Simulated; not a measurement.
# InTl2I6, PBE: a self-consistent calculation at fixed positions

Program: an electronic-structure code (development build), plane waves with its own PAW datasets. The cell is a known structure type with other elements put in, at an estimated volume. It was generated, and needn't be a real material.

## Input

Lengths are in Å, energies in eV and positions fractional. Keys for the starting density, mixing and convergence are left out.

```yaml
crystal:
  lattice:
    - [0.0, 5.590702, 5.590702]
    - [5.590702, 0.0, 5.590702]
    - [5.590702, 5.590702, 0.0]
  atoms:
    - { symbol: In, position: [0.0, 0.0, 0.0] }
    - { symbol: Tl, position: [0.25, 0.25, 0.25] }
    - { symbol: Tl, position: [0.75, 0.75, 0.75] }
    - { symbol: I, position: [0.76, 0.24, 0.24] }
    - { symbol: I, position: [0.24, 0.76, 0.24] }
    - { symbol: I, position: [0.24, 0.76, 0.76] }
    - { symbol: I, position: [0.76, 0.24, 0.76] }
    - { symbol: I, position: [0.24, 0.24, 0.76] }
    - { symbol: I, position: [0.76, 0.76, 0.24] }
kpoints:
  mp_grid: { grid: [3, 3, 3], shift: [0.0, 0.0, 0.0] }
magnetization:
  spin_polarized: false
scf:
  occupations: { method: gaussian, width: 0.0699 }
  lower_state_search: "off"
hamiltonian:
  pseudopotentials: { kind: paw }
  xc: pbe
basis:
  ecutwfc: 420
```

## Result

- Free energy: -73566.1116 eV per cell, -8174.0124 eV per atom (its zero depends on the PAW datasets)
- Energy extrapolated to zero smearing: -73566.0997 eV per cell
- Valence electrons: 141
- k-points at the start of the run: 4
- Spin: not polarised

Electrons near each atom are the smooth valence density's integral over a sphere (radii in Å: In 1.40, Tl 1.40, I 1.40). The spheres may overlap, only waves up to 11 Å⁻¹ are summed, and the values aren't ionic charges.

| Atom | Electrons |
|---|---|
| In 1 | 11.74 |
| Tl 2 | 11.08 |
| Tl 3 | 11.08 |
| I 4 | 15.12 |
| I 5 | 15.12 |
| I 6 | 15.12 |
| I 7 | 15.12 |
| I 8 | 15.12 |
| I 9 | 15.12 |

Long-wave Fourier components of the smooth valence density, as its integral over the cell times exp(-iG·r), in electrons:

| h k l | d, Å | Re | Im |
|---|---|---|---|
| 1 1 1 | 6.456 | 16.8 | 0.00 |
| 0 0 1 | 6.456 | 16.8 | 0.00 |
| 0 1 0 | 6.456 | 16.8 | 0.00 |
| 1 0 0 | 6.456 | 16.8 | 0.00 |
| 0 1 1 | 5.591 | 18.9 | 0.00 |
| 1 0 1 | 5.591 | 18.9 | 0.00 |
| 1 1 0 | 5.591 | 18.9 | 0.00 |
| 1 2 1 | 3.953 | 2.17 | 0.00 |
| 2 1 1 | 3.953 | 2.17 | 0.00 |
| 0 1 -1 | 3.953 | 2.17 | 0.00 |
| 1 0 -1 | 3.953 | 2.17 | 0.00 |
| 1 1 2 | 3.953 | 2.17 | 0.00 |
| 1 -1 0 | 3.953 | 2.17 | 0.00 |
| 0 1 2 | 3.371 | 6.88 | 0.00 |

This state isn't known to be the ground state.
